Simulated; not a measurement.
# Co2O4H2, a composed functional: a self-consistent calculation at fixed positions

Program: an electronic-structure code (development build), plane waves with its own PAW datasets. The cell is a known structure type with other elements put in, at an estimated volume. It was generated, and needn't be a real material.

## Input

Lengths are in Å, energies in eV and positions fractional. Keys for the starting density, mixing and convergence are left out.

```yaml
crystal:
  lattice:
    - [4.8829989, 0.0, 0.0]
    - [0.0, 4.38352303, 0.0]
    - [0.0, 0.0, 2.961252]
  atoms:
    - { symbol: Co, position: [0.0, 0.29, 0.0] }
    - { symbol: Co, position: [0.5, 0.71, 0.5] }
    - { symbol: O, position: [0.35, 0.475, 0.0] }
    - { symbol: O, position: [0.85, 0.525, 0.5] }
    - { symbol: O, position: [0.648, 0.007, 0.0] }
    - { symbol: O, position: [0.148, 0.993, 0.5] }
    - { symbol: H, position: [0.529, 0.22, 0.0] }
    - { symbol: H, position: [0.029, 0.78, 0.5] }
kpoints:
  mp_grid: { grid: [4, 4, 6], shift: [0.0, 0.5, 0.5] }
magnetization:
  spin_polarized: false
scf:
  occupations: { method: fermi_dirac, width: 0.0595 }
  lower_state_search: "off"
hamiltonian:
  pseudopotentials: { kind: paw }
  xc: { exchange: { rpw86: 0.44, b88: 0.56 }, correlation: pbe }
basis:
  ecutwfc: 420
```

## Result

- Free energy: -12596.0318 eV per cell, -1574.5040 eV per atom (its zero depends on the PAW datasets)
- Energy extrapolated to zero smearing: -12596.0248 eV per cell
- Valence electrons: 60
- k-points at the start of the run: 18
- Spin: not polarised

Electrons near each atom are the smooth valence density's integral over a sphere (radii in Å: Co 1.39, O 0.95, H 0.66). The spheres may overlap, only waves up to 11 Å⁻¹ are summed, and the values aren't ionic charges.

| Atom | Electrons |
|---|---|
| Co 1 | 17.08 |
| Co 2 | 17.08 |
| O 3 | 5.68 |
| O 4 | 5.68 |
| O 5 | 5.71 |
| O 6 | 5.71 |
| H 7 | 0.84 |
| H 8 | 0.84 |

Long-wave Fourier components of the smooth valence density, as the integral over the cell of the density times exp(-iG·r), in electrons:

| h k l | d, Å | Re | Im |
|---|---|---|---|
| 0 1 0 | 4.383 | -6.70 | 0.00 |
| 1 1 0 | 3.262 | -0.65 | -22.8 |
| 1 -1 0 | 3.262 | 0.65 | 22.8 |
| 1 0 1 | 2.532 | 12.6 | 0.07 |
| 1 0 -1 | 2.532 | 12.6 | 0.07 |
| 0 1 1 | 2.454 | 0.00 | -23.9 |
| 0 1 -1 | 2.454 | 0.00 | -23.9 |
| 2 0 0 | 2.442 | 18.5 | -0.32 |
| 1 1 1 | 2.192 | -5.39 | 10.8 |
| 1 1 -1 | 2.192 | -5.39 | 10.8 |
| 1 -1 1 | 2.192 | -5.39 | 10.8 |
| 1 -1 -1 | 2.192 | -5.39 | 10.8 |
| 0 2 0 | 2.192 | -5.52 | 0.00 |
| 2 1 0 | 2.133 | -4.79 | -12.4 |

This state isn't known to be the ground state. Spin polarisation was switched off, and a magnetic state may lie much lower.
